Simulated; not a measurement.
# Ti2, revPBE +U: a self-consistent calculation at fixed positions

Program: an electronic-structure code (development build), plane waves with its own PAW datasets. The cell matches entry 9008517 of the Crystallography Open Database, at 1.040 times its volume per atom.

## Input

Lengths are in Å, energies in eV and positions fractional. Keys for the starting density, mixing and convergence are left out.

```yaml
crystal:
  lattice:
    - [1.494628, 2.588766, 0.0]
    - [-1.494628, 2.588766, 0.0]
    - [0.0, 0.0, 4.748356]
  atoms:
    - { symbol: Ti, position: [0.33333, 0.33334, 0.25] }
    - { symbol: Ti, position: [0.66666, 0.66667, 0.75] }
kpoints:
  mp_grid: { grid: [7, 7, 4], shift: [0.0, 0.0, 0.0] }
magnetization:
  spin_polarized: false
scf:
  occupations: { method: gaussian, width: 0.0482 }
  lower_state_search: "off"
hamiltonian:
  pseudopotentials: { kind: paw }
  xc: revpbe
  hubbard: { projectors: atomic, sites: [{ species: Ti, l: d, u_eff: 2.3 }] }
basis:
  ecutwfc: 420
```

## Result

- Free energy: -5000.1201 eV per cell, -2500.0601 eV per atom (its zero depends on the PAW datasets)
- Energy extrapolated to zero smearing: -5000.1180 eV per cell
- Valence electrons: 24
- k-points at the start of the run: 24
- Spin: not polarised

Electrons near each atom are the smooth valence density's integral over a sphere (radii in Å: Ti 1.40). The spheres may overlap, only waves up to 11 Å⁻¹ are summed, and the values aren't ionic charges.

| Atom | Electrons |
|---|---|
| Ti 1 | 10.82 |
| Ti 2 | 10.82 |

Eigenvalues of the Hubbard occupation matrices (for one spin):

- Ti 1 3d: 0.34 0.34 0.41 0.41 0.46
- Ti 2 3d: 0.34 0.34 0.41 0.41 0.46

Long-wave Fourier components of the smooth valence density, as its integral over the cell times exp(-iG·r), in electrons:

| h k l | d, Å | Re | Im |
|---|---|---|---|
| 1 1 0 | 2.589 | -6.38 | 0.00 |
| 0 1 0 | 2.589 | -6.38 | 0.00 |
| 1 0 0 | 2.589 | -6.38 | 0.00 |
| 0 0 2 | 2.374 | -11.7 | 0.00 |
| 1 1 1 | 2.273 | 9.59 | 0.00 |
| 1 1 -1 | 2.273 | -9.59 | 0.00 |
| 0 1 1 | 2.273 | -9.59 | 0.00 |
| 0 1 -1 | 2.273 | 9.59 | 0.00 |
| 1 0 1 | 2.273 | -9.59 | 0.00 |
| 1 0 -1 | 2.273 | 9.59 | 0.00 |
| 1 1 2 | 1.750 | 4.08 | 0.00 |
| 1 1 -2 | 1.750 | 4.08 | 0.00 |
| 0 1 2 | 1.750 | 4.08 | 0.00 |
| 0 1 -2 | 1.750 | 4.08 | 0.00 |

This state isn't known to be the ground state.
